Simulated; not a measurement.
# Hg2La2Cs2Se6, r2SCAN: a self-consistent calculation at fixed positions

Program: an electronic-structure code (development build), plane waves with its own PAW datasets. The cell is strained, with displaced atoms. It was generated, and needn't be a real material.

## Input

Lengths are in Å, energies in eV and positions fractional. Keys for the starting density, mixing and convergence are left out.

```yaml
crystal:
  lattice:
    - [4.349917, 0.020808, 0.069309]
    - [2.13777, -7.625695, 0.015388]
    - [-0.179646, -0.027942, -11.235284]
  atoms:
    - { symbol: Hg, position: [0.46684, 0.088028, 0.747464] }
    - { symbol: Hg, position: [0.546645, 0.908687, 0.247036] }
    - { symbol: La, position: [0.996946, 0.00752, 0.001676] }
    - { symbol: La, position: [0.015583, 0.003775, 0.494312] }
    - { symbol: Cs, position: [0.746453, 0.505531, 0.749785] }
    - { symbol: Cs, position: [0.234086, 0.494319, 0.249891] }
    - { symbol: Se, position: [0.382793, 0.252442, 0.944718] }
    - { symbol: Se, position: [0.61609, 0.754365, 0.446535] }
    - { symbol: Se, position: [0.619417, 0.755145, 0.051499] }
    - { symbol: Se, position: [0.375346, 0.254073, 0.55459] }
    - { symbol: Se, position: [0.055906, 0.883611, 0.750975] }
    - { symbol: Se, position: [0.934213, 0.133461, 0.252448] }
kpoints:
  mp_grid: { grid: [4, 3, 2], shift: [0.0, 0.5, 0.0] }
magnetization:
  spin_polarized: false
scf:
  occupations: { method: fermi_dirac }
  lower_state_search: "off"
hamiltonian:
  pseudopotentials: { kind: paw }
  xc: r2scan
basis:
  ecutwfc: 500
```

## Result

- Free energy: -84443.1756 eV per cell, -7036.9313 eV per atom (its zero depends on the PAW datasets)
- Energy extrapolated to zero smearing: -84443.1756 eV per cell
- Valence electrons: 176
- k-points at the start of the run: 14
- Spin: not polarised

Electrons near each atom are the smooth valence density's integral over a sphere (radii in Å: Hg 1.40, La 1.40, Cs 1.40, Se 1.40). The spheres may overlap, only waves up to 11 Å⁻¹ are summed, and the values aren't ionic charges.

| Atom | Electrons |
|---|---|
| Hg 1 | 18.76 |
| Hg 2 | 18.73 |
| La 3 | 8.18 |
| La 4 | 8.19 |
| Cs 5 | 6.70 |
| Cs 6 | 6.71 |
| Se 7 | 15.15 |
| Se 8 | 15.15 |
| Se 9 | 15.16 |
| Se 10 | 15.16 |
| Se 11 | 15.15 |
| Se 12 | 15.14 |

Long-wave Fourier components of the smooth valence density, as its integral over the cell times exp(-iG·r), in electrons:

| h k l | d, Å | Re | Im |
|---|---|---|---|
| 0 0 1 | 11.231 | -0.06 | 0.00 |
| 0 1 0 | 7.636 | 56.0 | -1.50 |
| 0 1 1 | 6.329 | 17.4 | 0.86 |
| 0 1 -1 | 6.301 | -17.0 | 0.00 |
| 0 0 2 | 5.615 | -15.2 | 0.17 |
| 0 1 2 | 4.534 | -21.7 | 0.64 |
| 0 1 -2 | 4.513 | -21.9 | 0.87 |
| 1 0 0 | 4.192 | -31.2 | 1.15 |
| 1 1 0 | 4.171 | -29.5 | -0.01 |
| 1 0 -1 | 3.970 | -19.6 | 2.35 |
| 1 1 -1 | 3.948 | 22.3 | 0.24 |
| 1 0 1 | 3.887 | 18.8 | 0.34 |
| 1 1 1 | 3.874 | -22.3 | 1.70 |
| 0 2 0 | 3.818 | -17.4 | 1.98 |

This state isn't known to be the ground state.
